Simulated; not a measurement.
# ZnCNi3, r2SCAN: a self-consistent calculation at fixed positions

Program: an electronic-structure code (development build), plane waves with its own PAW datasets. The cell is a known structure type with other elements put in, at an estimated volume. It was generated, and needn't be a real material.

## Input

Lengths are in Å, energies in eV and positions fractional. Keys for the starting density, mixing and convergence are left out.

```yaml
crystal:
  lattice:
    - [3.765009, 0.0, 0.0]
    - [0.0, 3.765009, 0.0]
    - [0.0, 0.0, 3.765009]
  atoms:
    - { symbol: Zn, position: [0.0, 0.0, 0.0] }
    - { symbol: C, position: [0.5, 0.5, 0.5] }
    - { symbol: Ni, position: [0.0, 0.5, 0.5] }
    - { symbol: Ni, position: [0.5, 0.0, 0.5] }
    - { symbol: Ni, position: [0.5, 0.5, 0.0] }
kpoints:
  mp_grid: { grid: [5, 5, 5], shift: [0.0, 0.0, 0.0] }
magnetization:
  spin_polarized: false
scf:
  occupations: { method: methfessel_paxton, width: 0.1876 }
  lower_state_search: "off"
hamiltonian:
  pseudopotentials: { kind: paw }
  xc: r2scan
basis:
  ecutwfc: 500
```

## Result

- Free energy: -21113.3947 eV per cell, -4222.6789 eV per atom (its zero depends on the PAW datasets)
- Energy extrapolated to zero smearing: -21113.3899 eV per cell
- Valence electrons: 70
- k-points at the start of the run: 10
- Spin: not polarised

Electrons near each atom are the smooth valence density's integral over a sphere (radii in Å: Zn 1.40, C 1.06, Ni 1.38). The spheres may overlap, only waves up to 11 Å⁻¹ are summed, and the values aren't ionic charges.

| Atom | Electrons |
|---|---|
| Zn 1 | 11.39 |
| C 2 | 4.30 |
| Ni 3 | 18.30 |
| Ni 4 | 18.30 |
| Ni 5 | 18.30 |

Long-wave Fourier components of the smooth valence density, as its integral over the cell times exp(-iG·r), in electrons:

| h k l | d, Å | Re | Im |
|---|---|---|---|
| 0 0 1 | 3.765 | -8.33 | 0.00 |
| 0 1 0 | 3.765 | -8.33 | 0.00 |
| 1 0 0 | 3.765 | -8.33 | 0.00 |
| 0 1 1 | 2.662 | -2.95 | 0.00 |
| 0 1 -1 | 2.662 | -2.95 | 0.00 |
| 1 0 1 | 2.662 | -2.95 | 0.00 |
| 1 0 -1 | 2.662 | -2.95 | 0.00 |
| 1 1 0 | 2.662 | -2.95 | 0.00 |
| 1 -1 0 | 2.662 | -2.95 | 0.00 |
| 1 1 1 | 2.174 | 38.9 | 0.00 |
| 1 1 -1 | 2.174 | 38.9 | 0.00 |
| 1 -1 1 | 2.174 | 38.9 | 0.00 |
| 1 -1 -1 | 2.174 | 38.9 | 0.00 |
| 0 0 2 | 1.883 | 37.0 | 0.00 |

This state isn't known to be the ground state.
